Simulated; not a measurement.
# Ni2F12Pt2, PBE: a self-consistent calculation at fixed positions

Program: an electronic-structure code (development build), plane waves with its own PAW datasets. The cell matches entry 1536617 of the Crystallography Open Database, at 1.010 times its volume per atom.

## Input

Lengths are in Å, energies in eV and positions fractional. Keys for the starting density, mixing and convergence are left out.

```yaml
crystal:
  lattice:
    - [0.0, 2.85596, 9.15082359]
    - [4.94666231, 0.0, 0.0]
    - [0.0, -2.85596, 4.57541179]
  atoms:
    - { symbol: Ni, position: [0.0, 0.5, 0.5] }
    - { symbol: Ni, position: [0.5, 0.0, 0.5] }
    - { symbol: F, position: [0.4345, 0.8075, 0.882] }
    - { symbol: F, position: [0.9345, 0.3075, 0.882] }
    - { symbol: F, position: [0.062, 0.82, 0.627] }
    - { symbol: F, position: [0.562, 0.32, 0.627] }
    - { symbol: F, position: [0.2545, 0.3725, 0.242] }
    - { symbol: F, position: [0.7545, 0.8725, 0.242] }
    - { symbol: F, position: [0.0655, 0.6925, 0.118] }
    - { symbol: F, position: [0.5655, 0.1925, 0.118] }
    - { symbol: F, position: [0.438, 0.68, 0.373] }
    - { symbol: F, position: [0.938, 0.18, 0.373] }
    - { symbol: F, position: [0.2455, 0.1275, 0.758] }
    - { symbol: F, position: [0.7455, 0.6275, 0.758] }
    - { symbol: Pt, position: [0.0, 0.0, 0.0] }
    - { symbol: Pt, position: [0.5, 0.5, 0.0] }
kpoints:
  mp_grid: { grid: [3, 4, 5], shift: [0.5, 0.5, 0.0] }
magnetization:
  spin_polarized: true
scf:
  occupations: { method: fermi_dirac }
hamiltonian:
  pseudopotentials: { kind: paw }
  xc: pbe
basis:
  ecutwfc: 420
```

## Result

- Free energy: -46415.8272 eV per cell, -2900.9892 eV per atom (its zero depends on the PAW datasets)
- Energy extrapolated to zero smearing: -46415.8254 eV per cell
- Valence electrons: 156
- k-points at the start of the run: 30
- Spin: collinear
- Total spin moment of the cell: about 4.0 μB

Electrons near each atom are the smooth valence density's integral over a sphere (radii in Å: Ni 1.38, F 0.96, Pt 1.40). The spheres may overlap, only waves up to 11 Å⁻¹ are summed, and the values aren't ionic charges. The spin moments are the program's own, from other spheres that don't overlap.

| Atom | Electrons | Spin moment, μB |
|---|---|---|
| Ni 1 | 17.83 | 1.60 |
| Ni 2 | 17.83 | 1.60 |
| F 3 | 6.76 | 0.04 |
| F 4 | 6.76 | 0.04 |
| F 5 | 6.76 | 0.04 |
| F 6 | 6.76 | 0.04 |
| F 7 | 6.76 | 0.04 |
| F 8 | 6.76 | 0.04 |
| F 9 | 6.76 | 0.04 |
| F 10 | 6.76 | 0.04 |
| F 11 | 6.76 | 0.04 |
| F 12 | 6.76 | 0.04 |
| F 13 | 6.76 | 0.04 |
| F 14 | 6.76 | 0.04 |
| Pt 15 | 17.88 | 0.05 |
| Pt 16 | 17.88 | 0.05 |

Long-wave Fourier components of the smooth valence density, as its integral over the cell times exp(-iG·r), in electrons:

| h k l | d, Å | Re | Im |
|---|---|---|---|
| 2 0 1 | 4.575 | -2.69 | 0.00 |
| 0 0 1 | 4.089 | -1.56 | 0.00 |
| 1 1 0 | 4.089 | -1.56 | 0.00 |
| 1 -1 0 | 4.089 | -1.56 | 0.00 |
| 2 0 0 | 3.634 | 62.4 | 0.00 |
| 1 1 1 | 3.634 | 62.4 | 0.00 |
| 1 -1 1 | 3.634 | 62.4 | 0.00 |
| 2 0 2 | 2.678 | 36.3 | 0.00 |
| 3 1 1 | 2.678 | 36.3 | 0.00 |
| 3 -1 1 | 2.678 | 36.3 | 0.00 |
| 1 1 -1 | 2.473 | 14.4 | 0.00 |
| 1 -1 -1 | 2.473 | 14.4 | 0.00 |
| 0 2 0 | 2.473 | 14.4 | 0.00 |
| 4 0 1 | 2.311 | -8.83 | 0.00 |

This state isn't known to be the ground state.
